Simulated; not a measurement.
# BaSnAg2S4, r2SCAN: a self-consistent calculation at fixed positions

Program: an electronic-structure code (development build), plane waves with its own PAW datasets. The cell is strained, with displaced atoms. It was generated, and needn't be a real material.

## Input

Lengths are in Å, energies in eV and positions fractional. Keys for the starting density, mixing and convergence are left out.

```yaml
crystal:
  lattice:
    - [-3.583147, 4.146204, 3.769363]
    - [3.463852, -3.972975, 3.440167]
    - [3.724641, 4.097212, -3.564214]
  atoms:
    - { symbol: Ba, position: [0.965943, 0.978183, 0.971956] }
    - { symbol: Sn, position: [0.528024, 0.064371, 0.54026] }
    - { symbol: Ag, position: [0.222281, 0.545957, 0.713838] }
    - { symbol: Ag, position: [0.821425, 0.523533, 0.320598] }
    - { symbol: S, position: [0.563177, 0.407866, 0.532075] }
    - { symbol: S, position: [0.850322, 0.989915, 0.475981] }
    - { symbol: S, position: [0.449449, 0.005822, 0.865187] }
    - { symbol: S, position: [0.123259, 0.585576, 0.134746] }
kpoints:
  mp_grid: { grid: [3, 4, 3], shift: [0.5, 0.0, 0.0] }
magnetization:
  spin_polarized: false
scf:
  occupations: { method: fermi_dirac }
  lower_state_search: "off"
hamiltonian:
  pseudopotentials: { kind: paw }
  xc: r2scan
basis:
  ecutwfc: 500
```

## Result

- Free energy: -30840.0696 eV per cell, -3855.0087 eV per atom (its zero depends on the PAW datasets)
- Energy extrapolated to zero smearing: -30840.0695 eV per cell
- Valence electrons: 86
- k-points at the start of the run: 19
- Spin: not polarised

Electrons near each atom are the smooth valence density's integral over a sphere (radii in Å: Ba 1.40, Sn 1.40, Ag 1.40, S 1.32). The spheres may overlap, only waves up to 11 Å⁻¹ are summed, and the values aren't ionic charges.

| Atom | Electrons |
|---|---|
| Ba 1 | 7.30 |
| Sn 2 | 12.46 |
| Ag 3 | 17.97 |
| Ag 4 | 17.99 |
| S 5 | 5.59 |
| S 6 | 5.31 |
| S 7 | 5.38 |
| S 8 | 5.22 |

Long-wave Fourier components of the smooth valence density, as the integral over the cell of the density times exp(-iG·r), in electrons:

| h k l | d, Å | Re | Im |
|---|---|---|---|
| 1 0 0 | 5.558 | 2.87 | 2.92 |
| 0 0 1 | 5.510 | -18.3 | 5.43 |
| 1 -1 0 | 5.319 | -20.0 | -3.78 |
| 0 1 -1 | 5.290 | 5.51 | -1.40 |
| 1 0 -1 | 5.176 | -13.1 | 0.50 |
| 0 1 0 | 4.998 | -13.8 | 3.54 |
| 1 -1 1 | 4.116 | -14.3 | 1.82 |
| 1 1 -1 | 3.600 | 29.0 | -9.58 |
| 1 -1 -1 | 3.591 | 29.5 | 8.88 |
| 1 0 1 | 3.274 | 32.0 | -17.5 |
| 2 -1 0 | 3.238 | 32.1 | 10.6 |
| 0 1 -2 | 3.206 | 31.2 | -8.80 |
| 1 -2 1 | 3.088 | 28.3 | -2.12 |
| 2 0 -1 | 3.065 | -8.97 | -0.74 |

This state isn't known to be the ground state.
